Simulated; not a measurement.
# BaSnAg2S4, PBE: a self-consistent calculation at fixed positions

Program: an electronic-structure code (development build), plane waves with its own PAW datasets. The cell is strained, with displaced atoms. It was generated, and needn't be a real material.

## Input

Lengths are in Å, energies in eV and positions fractional. Keys for the starting density, mixing and convergence are left out.

```yaml
crystal:
  lattice:
    - [-3.63734, 3.579002, 3.191946]
    - [3.660659, -3.766957, 3.438784]
    - [3.816821, 3.924547, -3.414536]
  atoms:
    - { symbol: Ba, position: [0.005848, 0.00678, 0.956118] }
    - { symbol: Sn, position: [0.496246, 0.981837, 0.510147] }
    - { symbol: Ag, position: [0.221371, 0.541563, 0.702959] }
    - { symbol: Ag, position: [0.823187, 0.496075, 0.264722] }
    - { symbol: S, position: [0.465336, 0.371439, 0.485002] }
    - { symbol: S, position: [0.880366, 0.007038, 0.478098] }
    - { symbol: S, position: [0.43733, 0.977591, 0.834958] }
    - { symbol: S, position: [0.178162, 0.652365, 0.140581] }
kpoints:
  mp_grid: { grid: [4, 4, 4], shift: [0.0, 0.0, 0.5] }
magnetization:
  spin_polarized: false
scf:
  occupations: { method: fermi_dirac }
  lower_state_search: "off"
hamiltonian:
  pseudopotentials: { kind: paw }
  xc: pbe
basis:
  ecutwfc: 420
```

## Result

- Free energy: -30767.0313 eV per cell, -3845.8789 eV per atom (its zero depends on the PAW datasets)
- Energy extrapolated to zero smearing: -30767.0309 eV per cell
- Valence electrons: 86
- k-points at the start of the run: 32
- Spin: not polarised

Electrons near each atom are the smooth valence density's integral over a sphere (radii in Å: Ba 1.40, Sn 1.40, Ag 1.40, S 1.32). The spheres may overlap, only waves up to 11 Å⁻¹ are summed, and the values aren't ionic charges.

| Atom | Electrons |
|---|---|
| Ba 1 | 7.40 |
| Sn 2 | 12.73 |
| Ag 3 | 18.18 |
| Ag 4 | 17.96 |
| S 5 | 5.29 |
| S 6 | 5.39 |
| S 7 | 5.67 |
| S 8 | 5.57 |

Long-wave Fourier components of the smooth valence density, as the integral over the cell of the density times exp(-iG·r), in electrons:

| h k l | d, Å | Re | Im |
|---|---|---|---|
| 0 0 1 | 5.413 | -15.2 | 1.21 |
| 1 -1 0 | 5.173 | -21.0 | 1.65 |
| 0 1 -1 | 5.111 | 3.03 | -5.77 |
| 0 1 0 | 4.977 | -11.1 | 5.60 |
| 1 0 -1 | 4.934 | -12.4 | 6.20 |
| 1 0 0 | 4.823 | 2.11 | -5.48 |
| 1 -1 1 | 3.744 | -16.8 | -3.39 |
| 1 -1 -1 | 3.736 | 30.8 | -4.75 |
| 1 1 -1 | 3.311 | 29.3 | -9.00 |
| 0 1 -2 | 3.094 | 29.5 | -14.2 |
| 1 0 -2 | 3.051 | -1.32 | 1.96 |
| 1 -2 1 | 3.012 | 29.2 | -5.06 |
| 0 1 1 | 3.006 | -2.72 | 7.36 |
| 1 -2 0 | 2.982 | 10.3 | 9.47 |

This state isn't known to be the ground state.
